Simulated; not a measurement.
# CoO3Ca2, r2SCAN: a self-consistent calculation at fixed positions

Program: an electronic-structure code (development build), plane waves with its own PAW datasets. The cell is disordered. It was generated, and needn't be a real material.

## Input

Lengths are in Å, energies in eV and positions fractional. Keys for the starting density, mixing and convergence are left out.

```yaml
crystal:
  lattice:
    - [4.636773, 0.662709, -1.308981]
    - [-0.853586, 5.06183, -0.192284]
    - [0.538179, -0.107954, 5.188157]
  atoms:
    - { symbol: Co, position: [0.629895, 0.391457, 0.07243] }
    - { symbol: O, position: [0.534136, 0.498331, 0.50507] }
    - { symbol: O, position: [0.544227, 0.790102, 0.846981] }
    - { symbol: Ca, position: [0.794878, 0.922731, 0.35523] }
    - { symbol: Ca, position: [0.078387, 0.462395, 0.737899] }
    - { symbol: O, position: [0.338526, 0.01709, 0.587823] }
kpoints:
  mp_grid: { grid: [4, 4, 4], shift: [0.5, 0.5, 0.0] }
magnetization:
  spin_polarized: false
scf:
  occupations: { method: cold, width: 0.0676 }
  lower_state_search: "off"
hamiltonian:
  pseudopotentials: { kind: paw }
  xc: r2scan
basis:
  ecutwfc: 500
```

## Result

- Free energy: -10473.1931 eV per cell, -1745.5322 eV per atom (its zero depends on the PAW datasets)
- Energy extrapolated to zero smearing: -10473.1946 eV per cell
- Valence electrons: 55
- k-points at the start of the run: 32
- Spin: not polarised

Electrons near each atom are the smooth valence density's integral over a sphere (radii in Å: Co 1.39, O 0.95, Ca 1.40). The spheres may overlap, only waves up to 11 Å⁻¹ are summed, and the values aren't ionic charges.

| Atom | Electrons |
|---|---|
| Co 1 | 16.00 |
| O 2 | 5.38 |
| O 3 | 5.33 |
| Ca 4 | 8.27 |
| Ca 5 | 8.27 |
| O 6 | 5.37 |

Long-wave Fourier components of the smooth valence density, as its integral over the cell times exp(-iG·r), in electrons:

| h k l | d, Å | Re | Im |
|---|---|---|---|
| 0 0 1 | 5.123 | 1.14 | 2.44 |
| 0 1 0 | 5.121 | -11.1 | -3.09 |
| 1 0 0 | 4.789 | -15.1 | 12.5 |
| 1 0 -1 | 3.848 | -19.3 | 5.96 |
| 0 1 -1 | 3.773 | -7.65 | -3.65 |
| 1 -1 0 | 3.546 | 3.44 | -5.47 |
| 0 1 1 | 3.488 | -14.4 | -8.41 |
| 1 1 0 | 3.451 | 5.28 | -3.32 |
| 1 0 1 | 3.230 | 7.30 | 11.2 |
| 1 1 -1 | 3.132 | 1.81 | 10.0 |
| 1 -1 -1 | 3.023 | 3.53 | 1.32 |
| 1 -1 1 | 2.820 | -10.9 | -14.6 |
| 1 1 1 | 2.652 | 14.7 | -15.1 |
| 0 0 2 | 2.562 | 5.58 | -5.26 |

This state isn't known to be the ground state.
